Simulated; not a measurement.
# O6F2Be4B2, r2SCAN: a self-consistent calculation at fixed positions

Program: an electronic-structure code (development build), plane waves with its own PAW datasets. The cell is disordered. It was generated, and needn't be a real material.

## Input

Lengths are in Å, energies in eV and positions fractional. Keys for the starting density, mixing and convergence are left out.

```yaml
crystal:
  lattice:
    - [5.931793, -0.110106, 0.119978]
    - [-0.254428, 5.025095, 0.421931]
    - [-0.921381, 0.134169, 5.356561]
  atoms:
    - { symbol: O, position: [0.666606, 0.351867, 0.364483] }
    - { symbol: O, position: [0.288096, 0.602664, 0.305991] }
    - { symbol: F, position: [0.108678, 0.936338, 0.256729] }
    - { symbol: F, position: [0.339202, 0.207286, 0.360221] }
    - { symbol: Be, position: [0.84535, 0.20569, 0.030496] }
    - { symbol: Be, position: [0.611129, 0.76782, 0.128655] }
    - { symbol: Be, position: [0.62096, 0.642615, 0.655512] }
    - { symbol: Be, position: [0.150518, 0.326816, 0.703972] }
    - { symbol: B, position: [0.287436, 0.841901, 0.77133] }
    - { symbol: B, position: [0.967543, 0.683943, 0.969654] }
    - { symbol: O, position: [0.536026, 0.183957, 0.698874] }
    - { symbol: O, position: [0.83206, 0.044791, 0.600328] }
    - { symbol: O, position: [0.454992, 0.310241, 0.027783] }
    - { symbol: O, position: [0.932126, 0.638928, 0.437009] }
kpoints:
  mp_grid: { grid: [3, 4, 4], shift: [0.0, 0.5, 0.5] }
magnetization:
  spin_polarized: true
scf:
  occupations: { method: gaussian, width: 0.0108 }
hamiltonian:
  pseudopotentials: { kind: paw }
  xc: r2scan
basis:
  ecutwfc: 500
```

## Result

- Free energy: -5680.0854 eV per cell, -405.7204 eV per atom (its zero depends on the PAW datasets)
- Energy extrapolated to zero smearing: -5680.0853 eV per cell
- Valence electrons: 64
- k-points at the start of the run: 24
- Spin: collinear
- Total spin moment of the cell: about 3.0 μB

Electrons near each atom are the smooth valence density's integral over a sphere (radii in Å: O 0.95, F 0.96, Be 1.31, B 1.15). The spheres may overlap, only waves up to 11 Å⁻¹ are summed, and the values aren't ionic charges. The spin moments are the program's own, from other spheres that don't overlap.

| Atom | Electrons | Spin moment, μB |
|---|---|---|
| O 1 | 5.27 | 1.03 |
| O 2 | 5.27 | 0.97 |
| F 3 | 6.60 | 0.03 |
| F 4 | 6.57 | 0.41 |
| Be 5 | 1.04 | -0.01 |
| Be 6 | 1.11 | 0.00 |
| Be 7 | 1.09 | -0.02 |
| Be 8 | 0.97 | -0.02 |
| B 9 | 1.99 | -0.07 |
| B 10 | 2.01 | -0.01 |
| O 11 | 5.31 | 0.73 |
| O 12 | 5.29 | 0.96 |
| O 13 | 5.29 | -0.45 |
| O 14 | 5.32 | -0.53 |

Long-wave Fourier components of the smooth valence density, as the integral over the cell of the density times exp(-iG·r), in electrons:

| h k l | d, Å | Re | Im |
|---|---|---|---|
| 1 0 0 | 5.859 | -4.08 | -3.60 |
| 0 0 1 | 5.345 | -12.1 | -11.8 |
| 0 1 0 | 5.009 | 1.50 | -8.28 |
| 1 0 -1 | 4.265 | 6.41 | -0.85 |
| 1 -1 0 | 3.907 | 1.95 | -17.9 |
| 0 1 1 | 3.867 | 0.86 | 6.52 |
| 1 1 0 | 3.715 | 6.81 | 16.5 |
| 1 0 1 | 3.694 | -13.8 | -7.04 |
| 0 1 -1 | 3.474 | -3.44 | -4.19 |
| 1 -1 -1 | 3.463 | 10.9 | 6.90 |
| 1 1 -1 | 3.068 | 2.21 | 2.50 |
| 1 1 1 | 3.034 | -1.29 | -6.82 |
| 2 0 0 | 2.930 | 0.83 | 5.71 |
| 1 -1 1 | 2.915 | -5.64 | -3.78 |

This state isn't known to be the ground state.
